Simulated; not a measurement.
# H4Ca8N4, a composed functional: a self-consistent calculation at fixed positions

Program: an electronic-structure code (development build), plane waves with its own PAW datasets. The cell is a slab in vacuum. It was generated, and needn't be a real material.

## Input

Lengths are in Å, energies in eV and positions fractional. Keys for the starting density, mixing and convergence are left out.

```yaml
crystal:
  lattice:
    - [7.226015, 0.0, 0.0]
    - [3.724603, -6.342624, 0.0]
    - [0.0, 0.0, 21.64549027]
  atoms:
    - { symbol: H, position: [0.166415, 0.112705, 0.45993441] }
    - { symbol: H, position: [0.306529, 0.321834, 0.60147595] }
    - { symbol: H, position: [0.634203, 0.121615, 0.46392418] }
    - { symbol: H, position: [0.106492, 0.646728, 0.46365345] }
    - { symbol: Ca, position: [0.468897, 0.489135, 0.52582645] }
    - { symbol: Ca, position: [0.96584, 0.989311, 0.53437259] }
    - { symbol: Ca, position: [0.984, 0.472428, 0.53004161] }
    - { symbol: Ca, position: [0.79478, 0.280156, 0.39564232] }
    - { symbol: Ca, position: [0.289785, 0.305318, 0.39408073] }
    - { symbol: Ca, position: [0.78935, 0.796135, 0.39855406] }
    - { symbol: Ca, position: [0.459997, 0.967215, 0.5340286] }
    - { symbol: Ca, position: [0.271364, 0.806922, 0.3926915] }
    - { symbol: "N", position: [0.812395, 0.779443, 0.59633696] }
    - { symbol: "N", position: [0.638362, 0.612856, 0.46215467] }
    - { symbol: "N", position: [0.279192, 0.844046, 0.6073085] }
    - { symbol: "N", position: [0.809046, 0.29436, 0.60491659] }
kpoints:
  mp_grid: { grid: [3, 3, 1], shift: [0.0, 0.0, 0.0] }
magnetization:
  spin_polarized: false
scf:
  occupations: { method: cold, width: 0.1018 }
  lower_state_search: "off"
hamiltonian:
  pseudopotentials: { kind: paw }
  xc: { exchange: r2scan, correlation: pbesol }
efield:
  axis: 3
  dipole_correction: true
basis:
  ecutwfc: 500
```

## Result

- Free energy: -16199.8737 eV per cell, -1012.4921 eV per atom (its zero depends on the PAW datasets)
- Energy extrapolated to zero smearing: -16199.8793 eV per cell
- Valence electrons: 104
- k-points at the start of the run: 5
- Spin: not polarised

Electrons near each atom are the smooth valence density's integral over a sphere (radii in Å: H 0.66, Ca 1.40, N 1.02). The spheres may overlap, only waves up to 11 Å⁻¹ are summed, and the values aren't ionic charges.

| Atom | Electrons |
|---|---|
| H 1 | 0.64 |
| H 2 | 0.55 |
| H 3 | 0.64 |
| H 4 | 0.64 |
| Ca 5 | 8.44 |
| Ca 6 | 8.46 |
| Ca 7 | 8.44 |
| Ca 8 | 8.39 |
| Ca 9 | 8.36 |
| Ca 10 | 8.40 |
| Ca 11 | 8.42 |
| Ca 12 | 8.36 |
| N 13 | 4.34 |
| N 14 | 4.67 |
| N 15 | 4.30 |
| N 16 | 4.28 |

Long-wave Fourier components of the smooth valence density, as the integral over the cell of the density times exp(-iG·r), in electrons:

| h k l | d, Å | Re | Im |
|---|---|---|---|
| 0 0 1 | 21.645 | -90.0 | -8.45 |
| 0 0 2 | 10.823 | 55.0 | 10.3 |
| 0 0 3 | 7.215 | -15.5 | -3.69 |
| 0 1 0 | 6.343 | -0.11 | 5.85 |
| 1 1 0 | 6.326 | 3.62 | -6.83 |
| 1 0 0 | 6.231 | 1.30 | 4.94 |
| 0 1 1 | 6.087 | -0.75 | -3.52 |
| 0 1 -1 | 6.087 | 2.27 | -7.03 |
| 1 1 1 | 6.072 | -0.59 | 7.20 |
| 1 1 -1 | 6.072 | -4.71 | 5.12 |
| 1 0 1 | 5.988 | -1.94 | -3.18 |
| 1 0 -1 | 5.988 | 0.69 | -6.09 |
| 0 1 2 | 5.472 | -0.22 | 0.57 |
| 0 1 -2 | 5.472 | -4.46 | 6.87 |

This state isn't known to be the ground state.
